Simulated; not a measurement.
# Cu2Yb2As4, PBE: a self-consistent calculation at fixed positions

Program: an electronic-structure code (development build), plane waves with its own PAW datasets. The cell is a slab in vacuum. It was generated, and needn't be a real material.

## Input

Lengths are in Å, energies in eV and positions fractional. Keys for the starting density, mixing and convergence are left out.

```yaml
crystal:
  lattice:
    - [3.868974, 0.0, 0.0]
    - [-0.026942, -9.897361, 0.0]
    - [0.0, 0.0, 11.90119]
  atoms:
    - { symbol: Cu, position: [0.759911, 0.503851, 0.248549] }
    - { symbol: Cu, position: [0.252801, 0.498098, 0.080941] }
    - { symbol: Yb, position: [0.257016, 0.238769, 0.237234] }
    - { symbol: Yb, position: [0.742319, 0.768383, 0.080182] }
    - { symbol: As, position: [0.73711, 0.003604, 0.24796] }
    - { symbol: As, position: [0.248194, 0.002095, 0.092664] }
    - { symbol: As, position: [0.717885, 0.334389, 0.08579] }
    - { symbol: As, position: [0.245012, 0.67113, 0.241367] }
kpoints:
  mp_grid: { grid: [5, 2, 1], shift: [0.0, 0.0, 0.0] }
magnetization:
  spin_polarized: false
scf:
  occupations: { method: fermi_dirac }
  lower_state_search: "off"
hamiltonian:
  pseudopotentials: { kind: paw }
  xc: pbe
basis:
  ecutwfc: 420
```

## Result

- Free energy: -60265.4455 eV per cell, -7533.1807 eV per atom (its zero depends on the PAW datasets)
- Energy extrapolated to zero smearing: -60265.3103 eV per cell
- Valence electrons: 146
- k-points at the start of the run: 6
- Spin: not polarised

Electrons near each atom are the smooth valence density's integral over a sphere (radii in Å: Cu 1.40, Yb 1.40, As 1.40). The spheres may overlap, only waves up to 11 Å⁻¹ are summed, and the values aren't ionic charges.

| Atom | Electrons |
|---|---|
| Cu 1 | 18.39 |
| Cu 2 | 18.42 |
| Yb 3 | 22.09 |
| Yb 4 | 22.02 |
| As 5 | 13.89 |
| As 6 | 13.92 |
| As 7 | 14.06 |
| As 8 | 14.00 |

Long-wave Fourier components of the smooth valence density, as its integral over the cell times exp(-iG·r), in electrons:

| h k l | d, Å | Re | Im |
|---|---|---|---|
| 0 0 1 | 11.901 | 64.3 | -107 |
| 0 1 0 | 9.897 | -18.1 | -0.16 |
| 0 1 1 | 7.610 | -13.5 | 20.0 |
| 0 1 -1 | 7.610 | -2.97 | -5.55 |
| 0 0 2 | 5.951 | -33.2 | -62.8 |
| 0 1 2 | 5.100 | 8.24 | 21.1 |
| 0 1 -2 | 5.100 | -1.84 | 7.25 |
| 0 2 0 | 4.949 | 6.45 | 0.91 |
| 0 2 1 | 4.569 | -5.57 | 7.37 |
| 0 2 -1 | 4.569 | 7.94 | 17.7 |
| 0 0 3 | 3.967 | -8.38 | -0.53 |
| 1 0 0 | 3.869 | -3.78 | -0.31 |
| 0 2 2 | 3.805 | 8.75 | 19.9 |
| 0 2 -2 | 3.805 | -13.2 | 21.1 |

This state isn't known to be the ground state.
